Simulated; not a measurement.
# VK3O8C, r2SCAN +U: a self-consistent calculation at fixed positions

Program: an electronic-structure code (development build), plane waves with its own PAW datasets. The cell is strained, with displaced atoms. It was generated, and needn't be a real material.

## Input

Lengths are in Å, energies in eV and positions fractional. Keys for the starting density, mixing and convergence are left out.

```yaml
crystal:
  lattice:
    - [4.639269, 4.668191, -0.132065]
    - [4.470202, -4.504525, -0.030056]
    - [3.163217, 0.106915, -4.770576]
  atoms:
    - { symbol: V, position: [0.406557, 0.408648, 0.803066] }
    - { symbol: K, position: [0.008114, 0.034919, 0.704121] }
    - { symbol: K, position: [0.767326, 0.311494, 0.172902] }
    - { symbol: K, position: [0.306878, 0.755341, 0.170995] }
    - { symbol: O, position: [0.284198, 0.303753, 0.157234] }
    - { symbol: O, position: [0.660878, 0.661824, 0.72906] }
    - { symbol: O, position: [0.656607, 0.650336, 0.359915] }
    - { symbol: O, position: [0.929259, 0.932146, 0.275642] }
    - { symbol: O, position: [0.438131, 0.16914, 0.71227] }
    - { symbol: O, position: [0.162323, 0.434948, 0.699187] }
    - { symbol: O, position: [0.65387, 0.229396, 0.751405] }
    - { symbol: O, position: [0.229031, 0.637576, 0.712352] }
    - { symbol: C, position: [0.754313, 0.753818, 0.441668] }
kpoints:
  mp_grid: { grid: [3, 3, 4], shift: [0.0, 0.0, 0.0] }
magnetization:
  spin_polarized: false
scf:
  occupations: { method: tetrahedron }
  lower_state_search: "off"
hamiltonian:
  pseudopotentials: { kind: paw }
  xc: r2scan
  hubbard:
    projectors: all-electron-ortho-atomic
    sites: [{ species: V, l: d, u_eff: 1.51 }]
basis:
  ecutwfc: 500
```

## Result

- Free energy: -12345.0838 eV per cell, -949.6218 eV per atom (its zero depends on the PAW datasets)
- Valence electrons: 92
- k-points at the start of the run: 19
- Spin: not polarised

Electrons near each atom are the smooth valence density's integral over a sphere (radii in Å: V 1.40, K 1.40, O 0.95, C 1.06). The spheres may overlap, only waves up to 11 Å⁻¹ are summed, and the values aren't ionic charges.

| Atom | Electrons |
|---|---|
| V 1 | 14.12 |
| K 2 | 7.84 |
| K 3 | 7.85 |
| K 4 | 7.85 |
| O 5 | 5.69 |
| O 6 | 5.88 |
| O 7 | 6.05 |
| O 8 | 5.90 |
| O 9 | 5.64 |
| O 10 | 5.81 |
| O 11 | 5.56 |
| O 12 | 5.80 |
| C 13 | 5.76 |

Eigenvalues of the Hubbard occupation matrices (for one spin):

- V 1 3d: 0.27 0.29 0.33 0.36 0.37

Long-wave Fourier components of the smooth valence density, as the integral over the cell of the density times exp(-iG·r), in electrons:

| h k l | d, Å | Re | Im |
|---|---|---|---|
| 1 0 0 | 5.858 | -10.4 | -4.28 |
| 0 1 0 | 5.754 | -12.8 | -5.86 |
| 1 0 1 | 4.931 | 6.34 | -17.3 |
| 0 1 1 | 4.760 | 9.27 | -18.0 |
| 0 0 1 | 4.713 | -0.94 | 15.2 |
| 1 -1 0 | 4.583 | 17.9 | 2.59 |
| 1 1 1 | 4.387 | -10.4 | 1.88 |
| 1 1 0 | 3.751 | 12.0 | 12.0 |
| 1 -1 1 | 3.321 | -6.89 | 4.45 |
| 1 -1 -1 | 3.252 | -5.56 | -5.59 |
| 2 0 1 | 3.236 | 6.23 | 21.9 |
| 0 2 1 | 3.106 | 6.98 | 21.0 |
| 0 1 -1 | 3.067 | -12.7 | -0.33 |
| 1 0 -1 | 3.054 | -12.2 | 1.70 |

This state isn't known to be the ground state.
